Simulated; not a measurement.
# P4, PBE0: a self-consistent calculation at fixed positions

Program: an electronic-structure code (development build), plane waves with its own PAW datasets. The cell is strained, with displaced atoms. It was generated, and needn't be a real material.

## Input

Lengths are in Å, energies in eV and positions fractional. Keys for the starting density, mixing and convergence are left out.

```yaml
crystal:
  lattice:
    - [-3.439664, -0.140481, 0.009463]
    - [-0.185894, -4.453162, -0.068443]
    - [1.704822, 0.152278, 5.273496]
  atoms:
    - { symbol: P, position: [0.070884, 0.923679, 0.201729] }
    - { symbol: P, position: [0.600944, 0.586478, 0.15967] }
    - { symbol: P, position: [0.889161, 0.159479, 0.785789] }
    - { symbol: P, position: [0.445292, 0.418255, 0.836279] }
kpoints:
  mp_grid: { grid: [4, 3, 2], shift: [0, 0, 0] }
magnetization:
  spin_polarized: false
scf:
  occupations: { method: fermi_dirac, width: 0.0849 }
hamiltonian:
  pseudopotentials: { kind: paw }
  xc: pbe0
basis:
  ecutwfc: 420
```

## Result

The hybrid ran on the mesh above. Its free energy and density were then corrected to a 6×4×4 mesh, by adding the change that a PBE run showed between the two meshes.

- Free energy: -3022.4711 eV per cell, -755.6178 eV per atom (its zero depends on the PAW datasets)
- Valence electrons: 20
- k-points at the start of the run: 14
- Spin: not polarised

Electrons near each atom are the smooth valence density's integral over a sphere (radii in Å: P 1.39). The spheres may overlap, only waves up to 11 Å⁻¹ are summed, and the values aren't ionic charges.

| Atom | Electrons |
|---|---|
| P 1 | 4.46 |
| P 2 | 5.15 |
| P 3 | 4.91 |
| P 4 | 5.60 |

Long-wave Fourier components of the smooth valence density, as its integral over the cell times exp(-iG·r), in electrons:

| h k l | d, Å | Re | Im |
|---|---|---|---|
| 0 0 1 | 5.276 | 5.49 | 0.13 |
| 0 1 0 | 4.440 | -0.98 | -1.07 |
| 0 1 -1 | 3.451 | -5.87 | 0.68 |
| 0 1 1 | 3.346 | 3.28 | -0.78 |
| 1 0 0 | 3.270 | -0.23 | 1.02 |
| 1 0 -1 | 3.256 | -0.55 | 0.86 |
| 1 1 -1 | 2.743 | 3.24 | -0.62 |
| 1 1 0 | 2.724 | 4.34 | -0.60 |
| 0 0 2 | 2.638 | -3.07 | -0.10 |
| 1 -1 0 | 2.550 | 2.88 | -0.08 |
| 1 -1 -1 | 2.522 | 3.21 | 0.55 |
| 1 0 1 | 2.465 | -0.84 | -0.08 |
| 1 0 -2 | 2.447 | -0.92 | -0.05 |
| 0 1 -2 | 2.300 | -1.63 | 0.53 |

This state isn't known to be the ground state.
